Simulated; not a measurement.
# Zn2S2SmAs, r2SCAN: a self-consistent calculation at fixed positions

Program: an electronic-structure code (development build), plane waves with its own PAW datasets. The cell is a stack of two films. It was generated, and needn't be a real material.

## Input

Lengths are in Å, energies in eV and positions fractional. Keys for the starting density, mixing and convergence are left out.

```yaml
crystal:
  lattice:
    - [3.915144, -0.021737, -0.013203]
    - [1.976396, -3.376203, 0.014963]
    - [-0.03183, -0.060032, 9.333014]
  atoms:
    - { symbol: Zn, position: [0.784333, 0.274885, 0.192693] }
    - { symbol: Zn, position: [0.126428, 0.617758, 0.480945] }
    - { symbol: S, position: [0.795651, 0.263628, 0.402774] }
    - { symbol: S, position: [0.138554, 0.605923, 0.109276] }
    - { symbol: Sm, position: [0.563976, 0.035698, 0.901713] }
    - { symbol: As, position: [0.909789, 0.36792, 0.70783] }
kpoints:
  mp_grid: { grid: [5, 5, 2], shift: [0.0, 0.0, 0.5] }
magnetization:
  spin_polarized: true
scf:
  occupations: { method: fermi_dirac }
hamiltonian:
  pseudopotentials: { kind: paw }
  xc: r2scan
basis:
  ecutwfc: 500
```

## Result

- Free energy: -21589.4992 eV per cell, -3598.2499 eV per atom (its zero depends on the PAW datasets)
- Energy extrapolated to zero smearing: -21589.4454 eV per cell
- Valence electrons: 67
- k-points at the start of the run: 25
- Spin: collinear
- Total spin moment of the cell: about 5.6 μB

Electrons near each atom are the smooth valence density's integral over a sphere (radii in Å: Zn 1.40, S 1.32, Sm 1.40, As 1.40). The spheres may overlap, only waves up to 11 Å⁻¹ are summed, and the values aren't ionic charges. The spin moments are the program's own, from other spheres that don't overlap.

| Atom | Electrons | Spin moment, μB |
|---|---|---|
| Zn 1 | 11.90 | 0.00 |
| Zn 2 | 11.24 | -0.01 |
| S 3 | 5.75 | -0.01 |
| S 4 | 5.54 | -0.01 |
| Sm 5 | 13.82 | 5.46 |
| As 6 | 14.10 | -0.03 |

Long-wave Fourier components of the smooth valence density, as its integral over the cell times exp(-iG·r), in electrons:

| h k l | d, Å | Re | Im |
|---|---|---|---|
| 0 0 1 | 9.332 | 0.66 | 3.74 |
| 0 0 2 | 4.666 | -2.54 | 0.52 |
| 1 1 0 | 3.401 | 1.05 | 2.75 |
| 1 0 0 | 3.368 | 11.4 | 12.6 |
| 0 1 0 | 3.365 | -8.68 | -14.2 |
| 1 1 1 | 3.196 | 1.43 | -14.6 |
| 1 1 -1 | 3.195 | -11.0 | 15.8 |
| 1 0 -1 | 3.180 | -13.6 | 7.05 |
| 0 1 1 | 3.179 | 14.2 | -2.74 |
| 1 0 1 | 3.155 | -13.8 | 6.12 |
| 0 1 -1 | 3.152 | 12.5 | -6.66 |
| 0 0 3 | 3.111 | -11.2 | -2.79 |
| 1 1 2 | 2.749 | -15.9 | 11.6 |
| 1 1 -2 | 2.748 | 3.84 | 28.0 |

This state isn't known to be the ground state. An open f shell has many self-consistent states, and a run often ends in a higher one.
